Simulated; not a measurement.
# Ba4Si4N8, r2SCAN: a self-consistent calculation at fixed positions

Program: an electronic-structure code (development build), plane waves with its own PAW datasets. The cell is disordered. It was generated, and needn't be a real material.

## Input

Lengths are in Å, energies in eV and positions fractional. Keys for the starting density, mixing and convergence are left out.

```yaml
crystal:
  lattice:
    - [6.01025, 0.728405, -0.12482]
    - [0.308736, 6.488598, 0.254404]
    - [-0.259023, -1.190505, 6.420782]
  atoms:
    - { symbol: Ba, position: [0.354606, 0.538075, 0.532295] }
    - { symbol: Ba, position: [0.18, 0.168511, 0.132261] }
    - { symbol: Ba, position: [0.724856, 0.893244, 0.008332] }
    - { symbol: Ba, position: [0.023041, 0.035956, 0.607733] }
    - { symbol: Si, position: [0.189384, 0.738688, 0.926433] }
    - { symbol: Si, position: [0.844026, 0.471386, 0.586475] }
    - { symbol: Si, position: [0.449866, 0.220589, 0.805907] }
    - { symbol: Si, position: [0.606233, 0.877965, 0.571763] }
    - { symbol: "N", position: [0.418445, 0.728487, 0.166151] }
    - { symbol: "N", position: [0.655502, 0.320433, 0.259031] }
    - { symbol: "N", position: [0.147318, 0.587834, 0.167654] }
    - { symbol: "N", position: [0.396886, 0.127074, 0.493083] }
    - { symbol: "N", position: [0.942484, 0.527704, 0.316837] }
    - { symbol: "N", position: [0.097261, 0.459867, 0.808862] }
    - { symbol: "N", position: [0.664317, 0.661785, 0.32228] }
    - { symbol: "N", position: [0.389572, 0.468896, 0.03717] }
kpoints:
  mp_grid: { grid: [3, 3, 3], shift: [0.0, 0.0, 0.5] }
magnetization:
  spin_polarized: false
scf:
  occupations: { method: gaussian, width: 0.2172 }
  lower_state_search: "off"
hamiltonian:
  pseudopotentials: { kind: paw }
  xc: r2scan
basis:
  ecutwfc: 500
```

## Result

- Free energy: -29475.2451 eV per cell, -1842.2028 eV per atom (its zero depends on the PAW datasets)
- Energy extrapolated to zero smearing: -29475.1559 eV per cell
- Valence electrons: 96
- k-points at the start of the run: 14
- Spin: not polarised

Electrons near each atom are the smooth valence density's integral over a sphere (radii in Å: Ba 1.40, Si 1.40, N 1.02). The spheres may overlap, only waves up to 11 Å⁻¹ are summed, and the values aren't ionic charges.

| Atom | Electrons |
|---|---|
| Ba 1 | 7.66 |
| Ba 2 | 7.55 |
| Ba 3 | 7.56 |
| Ba 4 | 7.55 |
| Si 5 | 3.89 |
| Si 6 | 3.47 |
| Si 7 | 3.52 |
| Si 8 | 3.69 |
| N 9 | 4.70 |
| N 10 | 4.37 |
| N 11 | 4.71 |
| N 12 | 4.80 |
| N 13 | 4.69 |
| N 14 | 4.78 |
| N 15 | 4.71 |
| N 16 | 4.69 |

Long-wave Fourier components of the smooth valence density, as the integral over the cell of the density times exp(-iG·r), in electrons:

| h k l | d, Å | Re | Im |
|---|---|---|---|
| 0 0 1 | 6.455 | -0.33 | -10.3 |
| 0 1 0 | 6.353 | -9.95 | 1.72 |
| 1 0 0 | 5.961 | -3.08 | -10.4 |
| 0 1 -1 | 4.865 | -2.63 | -4.79 |
| 1 1 0 | 4.733 | -5.40 | 3.91 |
| 1 0 -1 | 4.513 | -1.90 | -8.45 |
| 1 0 1 | 4.256 | 3.65 | 1.91 |
| 0 1 1 | 4.252 | 3.79 | 11.4 |
| 1 1 -1 | 4.115 | 4.52 | 6.44 |
| 1 -1 0 | 4.042 | 5.54 | 7.89 |
| 1 1 1 | 3.575 | -7.02 | 6.29 |
| 1 -1 1 | 3.498 | -3.09 | 8.99 |
| 1 -1 -1 | 3.358 | 2.64 | 6.18 |
| 0 0 2 | 3.227 | 1.49 | -8.89 |

This state isn't known to be the ground state.
